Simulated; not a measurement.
# Ni4Ge2O8, PBE +U: a self-consistent calculation at fixed positions

Program: an electronic-structure code (development build), plane waves with its own PAW datasets. The cell is a known structure type with other elements put in, at an estimated volume. It was generated, and needn't be a real material.

## Input

Lengths are in Å, energies in eV and positions fractional. Keys for the starting density, mixing and convergence are left out.

```yaml
crystal:
  lattice:
    - [0.0, 4.10271963, 4.10271963]
    - [4.10271963, 0.0, 4.10271963]
    - [4.10271963, 4.10271963, 0.0]
  atoms:
    - { symbol: Ni, position: [0.625, 0.625, 0.625], spin: 2.0 }
    - { symbol: Ni, position: [0.125, 0.625, 0.625], spin: 2.0 }
    - { symbol: Ni, position: [0.625, 0.625, 0.125], spin: 2.0 }
    - { symbol: Ni, position: [0.625, 0.125, 0.625], spin: 2.0 }
    - { symbol: Ge, position: [0.0, 0.0, 0.0] }
    - { symbol: Ge, position: [0.25, 0.25, 0.25] }
    - { symbol: O, position: [0.3689, 0.3689, 0.3689] }
    - { symbol: O, position: [0.3567, 0.8811, 0.8811] }
    - { symbol: O, position: [0.3689, 0.3689, 0.8933] }
    - { symbol: O, position: [0.8811, 0.3567, 0.8811] }
    - { symbol: O, position: [0.8933, 0.3689, 0.3689] }
    - { symbol: O, position: [0.8811, 0.8811, 0.8811] }
    - { symbol: O, position: [0.3689, 0.8933, 0.3689] }
    - { symbol: O, position: [0.8811, 0.8811, 0.3567] }
kpoints:
  mp_grid: { grid: [4, 4, 4], shift: [0.0, 0.0, 0.0] }
magnetization:
  spin_polarized: true
scf:
  occupations: { method: fermi_dirac, width: 0.0876 }
hamiltonian:
  pseudopotentials: { kind: paw }
  xc: pbe
  hubbard:
    projectors: all-electron-ortho-atomic
    sites:
      - { species: Ni, l: d, u_eff: 5.12 }
      - { species: O, l: p, u_eff: 5.39 }
basis:
  ecutwfc: 420
```

## Result

- Free energy: -36464.6326 eV per cell, -2604.6166 eV per atom (its zero depends on the PAW datasets)
- Energy extrapolated to zero smearing: -36464.6326 eV per cell
- Valence electrons: 148
- k-points at the start of the run: 8
- Spin: collinear
- Total spin moment of the cell: about 8.0 μB

Electrons near each atom are the smooth valence density's integral over a sphere (radii in Å: Ni 1.38, Ge 1.40, O 0.95). The spheres may overlap, only waves up to 11 Å⁻¹ are summed, and the values aren't ionic charges. The spin moments are the program's own, from other spheres that don't overlap.

| Atom | Electrons | Spin moment, μB |
|---|---|---|
| Ni 1 | 17.44 | 1.76 |
| Ni 2 | 17.44 | 1.76 |
| Ni 3 | 17.44 | 1.76 |
| Ni 4 | 17.44 | 1.76 |
| Ge 5 | 15.81 | 0.00 |
| Ge 6 | 15.81 | 0.00 |
| O 7 | 5.91 | 0.08 |
| O 8 | 5.91 | 0.08 |
| O 9 | 5.91 | 0.08 |
| O 10 | 5.91 | 0.08 |
| O 11 | 5.91 | 0.08 |
| O 12 | 5.91 | 0.08 |
| O 13 | 5.91 | 0.08 |
| O 14 | 5.91 | 0.08 |

Long-wave Fourier components of the smooth valence density, as its integral over the cell times exp(-iG·r), in electrons:

| h k l | d, Å | Re | Im |
|---|---|---|---|
| 0 0 1 | 4.737 | -8.89 | 8.89 |
| 0 1 0 | 4.737 | -8.89 | 8.89 |
| 1 0 0 | 4.737 | -8.89 | 8.89 |
| 1 1 1 | 4.737 | -8.89 | -8.89 |
| 1 2 1 | 2.901 | 18.7 | 0.00 |
| 2 1 1 | 2.901 | 18.7 | 0.00 |
| 0 1 -1 | 2.901 | 18.7 | 0.00 |
| 1 0 -1 | 2.901 | 18.7 | 0.00 |
| 1 1 2 | 2.901 | 18.7 | 0.00 |
| 1 -1 0 | 2.901 | 18.7 | 0.00 |
| 0 1 2 | 2.474 | 26.1 | 26.1 |
| 0 2 1 | 2.474 | 26.1 | 26.1 |
| 1 0 2 | 2.474 | 26.1 | 26.1 |
| 1 1 -1 | 2.474 | 26.1 | -26.1 |

This state isn't known to be the ground state.
